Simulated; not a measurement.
# Al4O8H4, a composed functional: a self-consistent calculation at fixed positions

Program: an electronic-structure code (development build), plane waves with its own PAW datasets. The cell is a known structure type with other elements put in, at an estimated volume, with no exact symmetry. It was generated, and needn't be a real material.

## Input

Lengths are in Å, energies in eV and positions fractional. Keys for the starting density, mixing and convergence are left out.

```yaml
crystal:
  lattice:
    - [4.35527596, -0.12060914, 0.13371409]
    - [-0.25831756, 9.24640105, -0.0493113]
    - [0.08645091, -0.01488571, 2.8424547]
  atoms:
    - { symbol: Al, position: [0.046721, 0.854036, 0.734951] }
    - { symbol: Al, position: [0.952263, 0.141117, 0.244173] }
    - { symbol: Al, position: [0.552263, 0.644368, 0.247817] }
    - { symbol: Al, position: [0.458236, 0.355949, 0.748565] }
    - { symbol: O, position: [0.710286, 0.200897, 0.746892] }
    - { symbol: O, position: [0.285237, 0.801599, 0.238569] }
    - { symbol: O, position: [0.213253, 0.297571, 0.248372] }
    - { symbol: O, position: [0.78445, 0.699014, 0.770637] }
    - { symbol: O, position: [0.195455, 0.052722, 0.753519] }
    - { symbol: O, position: [0.799067, 0.943471, 0.256403] }
    - { symbol: O, position: [0.695642, 0.444353, 0.250302] }
    - { symbol: O, position: [0.304993, 0.554516, 0.753876] }
    - { symbol: H, position: [0.416402, 0.087922, 0.754491] }
    - { symbol: H, position: [0.595559, 0.911954, 0.254514] }
    - { symbol: H, position: [0.914168, 0.40962, 0.247923] }
    - { symbol: H, position: [0.08861, 0.587938, 0.743193] }
kpoints:
  mp_grid: { grid: [4, 2, 6], shift: [0.0, 0.5, 0.0] }
magnetization:
  spin_polarized: false
scf:
  occupations: { method: fermi_dirac }
  lower_state_search: "off"
hamiltonian:
  pseudopotentials: { kind: paw }
  xc:
    exchange: { pbe: { weight: 1.0, kappa: 1.007, mu: 0.2223 } }
    correlation: pbe
basis:
  ecutwfc: 420
```

## Result

- Free energy: -6782.0579 eV per cell, -423.8786 eV per atom (its zero depends on the PAW datasets)
- Energy extrapolated to zero smearing: -6782.0579 eV per cell
- Valence electrons: 64
- k-points at the start of the run: 24
- Spin: not polarised

Electrons near each atom are the smooth valence density's integral over a sphere (radii in Å: Al 1.40, O 0.95, H 0.66). The spheres may overlap, only waves up to 11 Å⁻¹ are summed, and the values aren't ionic charges.

| Atom | Electrons |
|---|---|
| Al 1 | 4.19 |
| Al 2 | 4.09 |
| Al 3 | 4.16 |
| Al 4 | 4.12 |
| O 5 | 5.90 |
| O 6 | 5.91 |
| O 7 | 5.94 |
| O 8 | 5.97 |
| O 9 | 6.02 |
| O 10 | 6.08 |
| O 11 | 6.00 |
| O 12 | 6.00 |
| H 13 | 1.00 |
| H 14 | 1.22 |
| H 15 | 0.93 |
| H 16 | 0.96 |

Long-wave Fourier components of the smooth valence density, as its integral over the cell times exp(-iG·r), in electrons:

| h k l | d, Å | Re | Im |
|---|---|---|---|
| 0 1 0 | 9.236 | 0.13 | 0.06 |
| 0 2 0 | 4.618 | -1.13 | 0.21 |
| 1 0 0 | 4.344 | -0.28 | 0.13 |
| 1 -1 0 | 4.017 | 5.63 | -0.25 |
| 1 1 0 | 3.850 | 5.33 | -0.07 |
| 1 -2 0 | 3.255 | 0.75 | -0.09 |
| 1 2 0 | 3.080 | -0.90 | -0.06 |
| 0 3 0 | 3.079 | 0.01 | 0.51 |
| 0 0 1 | 2.838 | 0.85 | -0.04 |
| 0 1 -1 | 2.719 | -0.23 | 0.90 |
| 0 1 1 | 2.707 | -0.31 | 0.63 |
| 1 -3 0 | 2.580 | 5.04 | 0.28 |
| 1 3 0 | 2.449 | 5.21 | 0.09 |
| 1 0 1 | 2.445 | 0.49 | -0.29 |

This state isn't known to be the ground state.
